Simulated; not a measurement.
# Ge4Yb2Fe8, PBE: a self-consistent calculation at fixed positions

Program: an electronic-structure code (development build), plane waves with its own PAW datasets. The cell is strained, with displaced atoms. It was generated, and needn't be a real material.

## Input

Lengths are in Å, energies in eV and positions fractional. Keys for the starting density, mixing and convergence are left out.

```yaml
crystal:
  lattice:
    - [7.31525, 0.027032, 0.01596]
    - [0.027032, 7.3772, 0.047513]
    - [0.00856, 0.025482, 3.786665]
  atoms:
    - { symbol: Ge, position: [0.222752, 0.784622, 0.016008] }
    - { symbol: Ge, position: [0.714668, 0.730397, 0.482207] }
    - { symbol: Ge, position: [0.802796, 0.221058, 0.950477] }
    - { symbol: Ge, position: [0.305145, 0.254156, 0.523502] }
    - { symbol: Yb, position: [0.016043, 0.995674, 0.5442] }
    - { symbol: Yb, position: [0.497042, 0.494249, 0.040905] }
    - { symbol: Fe, position: [0.08958, 0.381076, 0.992187] }
    - { symbol: Fe, position: [0.15309, 0.586206, 0.475267] }
    - { symbol: Fe, position: [0.898873, 0.666745, 0.024351] }
    - { symbol: Fe, position: [0.853174, 0.415537, 0.480554] }
    - { symbol: Fe, position: [0.557018, 0.151882, 0.555389] }
    - { symbol: Fe, position: [0.622123, 0.888225, 0.011774] }
    - { symbol: Fe, position: [0.379885, 0.851376, 0.526606] }
    - { symbol: Fe, position: [0.34303, 0.075124, 0.017692] }
kpoints:
  mp_grid: { grid: [3, 3, 5], shift: [0.5, 0.5, 0.0] }
magnetization:
  spin_polarized: false
scf:
  occupations: { method: fermi_dirac }
  lower_state_search: "off"
hamiltonian:
  pseudopotentials: { kind: paw }
  xc: pbe
basis:
  ecutwfc: 420
```

## Result

- Free energy: -80613.0961 eV per cell, -5758.0783 eV per atom (its zero depends on the PAW datasets)
- Energy extrapolated to zero smearing: -80612.6358 eV per cell
- Valence electrons: 232
- k-points at the start of the run: 23
- Spin: not polarised

Electrons near each atom are the smooth valence density's integral over a sphere (radii in Å: Ge 1.40, Yb 1.40, Fe 1.40). The spheres may overlap, only waves up to 11 Å⁻¹ are summed, and the values aren't ionic charges.

| Atom | Electrons |
|---|---|
| Ge 1 | 13.68 |
| Ge 2 | 13.54 |
| Ge 3 | 13.29 |
| Ge 4 | 13.85 |
| Yb 5 | 22.15 |
| Yb 6 | 22.09 |
| Fe 7 | 15.85 |
| Fe 8 | 15.90 |
| Fe 9 | 15.93 |
| Fe 10 | 15.85 |
| Fe 11 | 16.19 |
| Fe 12 | 15.94 |
| Fe 13 | 16.17 |
| Fe 14 | 16.18 |

Long-wave Fourier components of the smooth valence density, as its integral over the cell times exp(-iG·r), in electrons:

| h k l | d, Å | Re | Im |
|---|---|---|---|
| 0 1 0 | 7.377 | 1.35 | 5.26 |
| 1 0 0 | 7.315 | -2.61 | -9.29 |
| 1 1 0 | 5.213 | -15.3 | -5.75 |
| 1 -1 0 | 5.175 | -13.8 | -9.76 |
| 0 0 1 | 3.786 | 0.62 | 2.26 |
| 0 2 0 | 3.688 | 3.82 | 4.94 |
| 2 0 0 | 3.658 | 6.82 | 6.63 |
| 0 1 1 | 3.387 | -5.60 | 18.4 |
| 1 0 1 | 3.369 | -13.7 | 6.47 |
| 1 0 -1 | 3.357 | -12.5 | 0.77 |
| 0 1 -1 | 3.351 | -26.6 | -11.4 |
| 1 2 0 | 3.303 | 6.22 | -8.85 |
| 2 1 0 | 3.286 | 11.6 | -6.55 |
| 1 -2 0 | 3.284 | 3.02 | -10.3 |

This state isn't known to be the ground state.
